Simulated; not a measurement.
# Bi4Ce2Au2, r2SCAN: a self-consistent calculation at fixed positions

Program: an electronic-structure code (development build), plane waves with its own PAW datasets. The cell is strained, with displaced atoms. It was generated, and needn't be a real material.

## Input

Lengths are in Å, energies in eV and positions fractional. Keys for the starting density, mixing and convergence are left out.

```yaml
crystal:
  lattice:
    - [4.701495, -0.033327, 0.024568]
    - [-0.033327, 4.689049, 0.000176]
    - [0.052752, 0.000379, 9.982717]
  atoms:
    - { symbol: Bi, position: [0.226337, 0.280272, 0.809411] }
    - { symbol: Bi, position: [0.76368, 0.715858, 0.176524] }
    - { symbol: Ce, position: [0.717502, 0.776475, 0.761869], spin: 1.0 }
    - { symbol: Ce, position: [0.270885, 0.256654, 0.261061], spin: -1.0 }
    - { symbol: Bi, position: [0.767396, 0.263973, 0.505095] }
    - { symbol: Bi, position: [0.214874, 0.697034, 0.503442] }
    - { symbol: Au, position: [0.800244, 0.220482, 0.994737] }
    - { symbol: Au, position: [0.23659, 0.774285, 0.006273] }
kpoints:
  mp_grid: { grid: [4, 4, 2], shift: [0.5, 0.5, 0.5] }
magnetization:
  spin_polarized: true
scf:
  occupations: { method: gaussian, width: 0.2558 }
hamiltonian:
  pseudopotentials: { kind: paw }
  xc: r2scan
basis:
  ecutwfc: 500
```

## Result

- Free energy: -89155.3213 eV per cell, -11144.4152 eV per atom (its zero depends on the PAW datasets)
- Energy extrapolated to zero smearing: -89155.2476 eV per cell
- Valence electrons: 122
- k-points at the start of the run: 16
- Spin: collinear
- Total spin moment of the cell: about 0.0 μB

Electrons near each atom are the smooth valence density's integral over a sphere (radii in Å: Bi 1.40, Ce 1.40, Au 1.40). The spheres may overlap, only waves up to 11 Å⁻¹ are summed, and the values aren't ionic charges. The spin moments are the program's own, from other spheres that don't overlap.

| Atom | Electrons | Spin moment, μB |
|---|---|---|
| Bi 1 | 12.94 | -0.01 |
| Bi 2 | 12.95 | 0.01 |
| Ce 3 | 9.29 | 1.01 |
| Ce 4 | 9.29 | -1.02 |
| Bi 5 | 12.94 | 0.00 |
| Bi 6 | 12.94 | 0.01 |
| Au 7 | 17.89 | 0.00 |
| Au 8 | 17.86 | 0.00 |

Long-wave Fourier components of the smooth valence density, as its integral over the cell times exp(-iG·r), in electrons:

| h k l | d, Å | Re | Im |
|---|---|---|---|
| 0 0 1 | 9.982 | 19.6 | 1.14 |
| 0 0 2 | 4.991 | 23.1 | -0.44 |
| 1 0 0 | 4.701 | 9.81 | -0.51 |
| 0 1 0 | 4.689 | -3.04 | -0.63 |
| 1 0 1 | 4.270 | 7.41 | 1.36 |
| 0 1 1 | 4.244 | 13.9 | 4.03 |
| 0 1 -1 | 4.244 | 1.61 | 0.90 |
| 1 0 -1 | 4.236 | -0.90 | 0.70 |
| 1 0 2 | 3.440 | 20.0 | 0.78 |
| 0 1 2 | 3.418 | 17.0 | 1.50 |
| 0 1 -2 | 3.417 | -12.2 | 0.21 |
| 1 0 -2 | 3.404 | -3.03 | 0.71 |
| 1 -1 0 | 3.344 | -14.3 | 6.16 |
| 0 0 3 | 3.327 | -8.64 | -1.02 |

This state isn't known to be the ground state. An open f shell has many self-consistent states, and a run often ends in a higher one.
